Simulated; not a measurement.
# Re2Pt2Ce, a composed functional: a self-consistent calculation at fixed positions

Program: an electronic-structure code (development build), plane waves with its own PAW datasets. The cell is a known structure type with other elements put in, then strained and with its atoms displaced. It was generated, and needn't be a real material.

## Input

Lengths are in Å, energies in eV and positions fractional. Keys for the starting density, mixing and convergence are left out.

```yaml
crystal:
  lattice:
    - [-0.001166, 4.309433, -0.010885]
    - [4.351098, -0.001166, 0.007446]
    - [2.166215, 2.166926, -5.010928]
  atoms:
    - { symbol: Re, position: [0.394801, 0.376505, 0.242136] }
    - { symbol: Re, position: [0.629769, 0.619983, 0.756615] }
    - { symbol: Pt, position: [0.694615, 0.219087, 0.524238] }
    - { symbol: Pt, position: [0.229904, 0.717952, 0.509448] }
    - { symbol: Ce, position: [0.943601, 0.025749, 0.059459] }
kpoints:
  mp_grid: { grid: [5, 5, 4], shift: [0.5, 0.0, 0.5] }
magnetization:
  spin_polarized: false
scf:
  occupations: { method: fermi_dirac }
  lower_state_search: "off"
hamiltonian:
  pseudopotentials: { kind: paw }
  xc: { exchange: { b88: 0.49, rpbe: 0.51 }, correlation: pbesol }
basis:
  ecutwfc: 420
```

## Result

- Free energy: -53549.7572 eV per cell, -10709.9514 eV per atom (its zero depends on the PAW datasets)
- Energy extrapolated to zero smearing: -53549.6333 eV per cell
- Valence electrons: 78
- k-points at the start of the run: 50
- Spin: not polarised

Electrons near each atom are the smooth valence density's integral over a sphere (radii in Å: Re 1.40, Pt 1.40, Ce 1.40). The spheres may overlap, only waves up to 11 Å⁻¹ are summed, and the values aren't ionic charges.

| Atom | Electrons |
|---|---|
| Re 1 | 14.06 |
| Re 2 | 14.08 |
| Pt 3 | 17.44 |
| Pt 4 | 17.41 |
| Ce 5 | 9.40 |

Long-wave Fourier components of the smooth valence density, as its integral over the cell times exp(-iG·r), in electrons:

| h k l | d, Å | Re | Im |
|---|---|---|---|
| 0 0 1 | 5.009 | -20.6 | 0.09 |
| 0 1 0 | 3.996 | -8.64 | -1.32 |
| 0 1 1 | 3.986 | -8.17 | -3.57 |
| 1 0 1 | 3.966 | -6.40 | 1.23 |
| 1 0 0 | 3.951 | -12.1 | 2.85 |
| 1 -1 0 | 3.063 | -1.16 | -0.04 |
| 1 1 1 | 3.061 | 0.50 | -9.11 |
| 0 1 -1 | 2.654 | 12.0 | 0.56 |
| 1 0 2 | 2.646 | 12.5 | -2.02 |
| 0 1 2 | 2.645 | 9.55 | -2.61 |
| 1 0 -1 | 2.633 | 14.3 | 2.61 |
| 1 -1 1 | 2.620 | 22.5 | -0.80 |
| 1 1 2 | 2.613 | 21.6 | 2.31 |
| 1 1 0 | 2.611 | 21.3 | 8.48 |

This state isn't known to be the ground state.
